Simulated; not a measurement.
# O8InH2Rb, PBE: a self-consistent calculation at fixed positions

Program: an electronic-structure code (development build), plane waves with its own PAW datasets. The cell is a known structure type with other elements put in, then strained and with its atoms displaced. It was generated, and needn't be a real material.

## Input

Lengths are in Å, energies in eV and positions fractional. Keys for the starting density, mixing and convergence are left out.

```yaml
crystal:
  lattice:
    - [5.676192, 0.038243, 0.181816]
    - [-2.804976, 4.962652, -0.105863]
    - [0.236547, -0.022467, 7.560855]
  atoms:
    - { symbol: O, position: [0.329241, 0.667612, 0.495288] }
    - { symbol: O, position: [0.665241, 0.335154, 0.504407] }
    - { symbol: In, position: [0.99324, 0.997222, 0.001515] }
    - { symbol: H, position: [0.329524, 0.663473, 0.241334] }
    - { symbol: H, position: [0.669139, 0.328745, 0.760735] }
    - { symbol: O, position: [0.159428, 0.835397, 0.190251] }
    - { symbol: O, position: [0.167891, 0.319172, 0.189652] }
    - { symbol: O, position: [0.681341, 0.842002, 0.188735] }
    - { symbol: O, position: [0.850718, 0.163465, 0.811115] }
    - { symbol: O, position: [0.317992, 0.153484, 0.807723] }
    - { symbol: O, position: [0.842794, 0.68173, 0.81019] }
    - { symbol: Rb, position: [0.006905, 0.006877, 0.507788] }
kpoints:
  mp_grid: { grid: [4, 4, 3], shift: [0.0, 0.5, 0.0] }
magnetization:
  spin_polarized: false
scf:
  occupations: { method: fermi_dirac }
  lower_state_search: "off"
hamiltonian:
  pseudopotentials: { kind: paw }
  xc: pbe
basis:
  ecutwfc: 420
```

## Result

- Free energy: -13404.5981 eV per cell, -1117.0498 eV per atom (its zero depends on the PAW datasets)
- Energy extrapolated to zero smearing: -13404.1166 eV per cell
- Valence electrons: 72
- k-points at the start of the run: 24
- Spin: not polarised

Electrons near each atom are the smooth valence density's integral over a sphere (radii in Å: O 0.95, In 1.40, H 0.66, Rb 1.40). The spheres may overlap, only waves up to 11 Å⁻¹ are summed, and the values aren't ionic charges.

| Atom | Electrons |
|---|---|
| O 1 | 5.10 |
| O 2 | 5.10 |
| In 3 | 11.71 |
| H 4 | 0.35 |
| H 5 | 0.34 |
| O 6 | 5.26 |
| O 7 | 5.28 |
| O 8 | 5.31 |
| O 9 | 5.29 |
| O 10 | 5.29 |
| O 11 | 5.28 |
| Rb 12 | 7.49 |

Long-wave Fourier components of the smooth valence density, as its integral over the cell times exp(-iG·r), in electrons:

| h k l | d, Å | Re | Im |
|---|---|---|---|
| 0 0 1 | 7.549 | 5.15 | 0.28 |
| 0 1 0 | 4.981 | 17.6 | 0.04 |
| 1 0 0 | 4.955 | 17.8 | -0.33 |
| 1 -1 0 | 4.897 | 17.5 | 0.04 |
| 1 0 1 | 4.245 | 2.44 | 1.46 |
| 1 -1 1 | 4.222 | 19.7 | 0.64 |
| 0 1 -1 | 4.170 | 2.27 | 0.04 |
| 0 1 1 | 4.145 | 19.6 | 0.85 |
| 1 0 -1 | 4.047 | 19.2 | 0.01 |
| 1 -1 -1 | 4.004 | 2.38 | 0.29 |
| 0 0 2 | 3.775 | 1.16 | -0.76 |
| 1 0 2 | 3.081 | -0.54 | 0.31 |
| 1 -1 2 | 3.077 | 8.01 | -0.45 |
| 0 1 -2 | 3.018 | -0.59 | 0.49 |

This state isn't known to be the ground state.
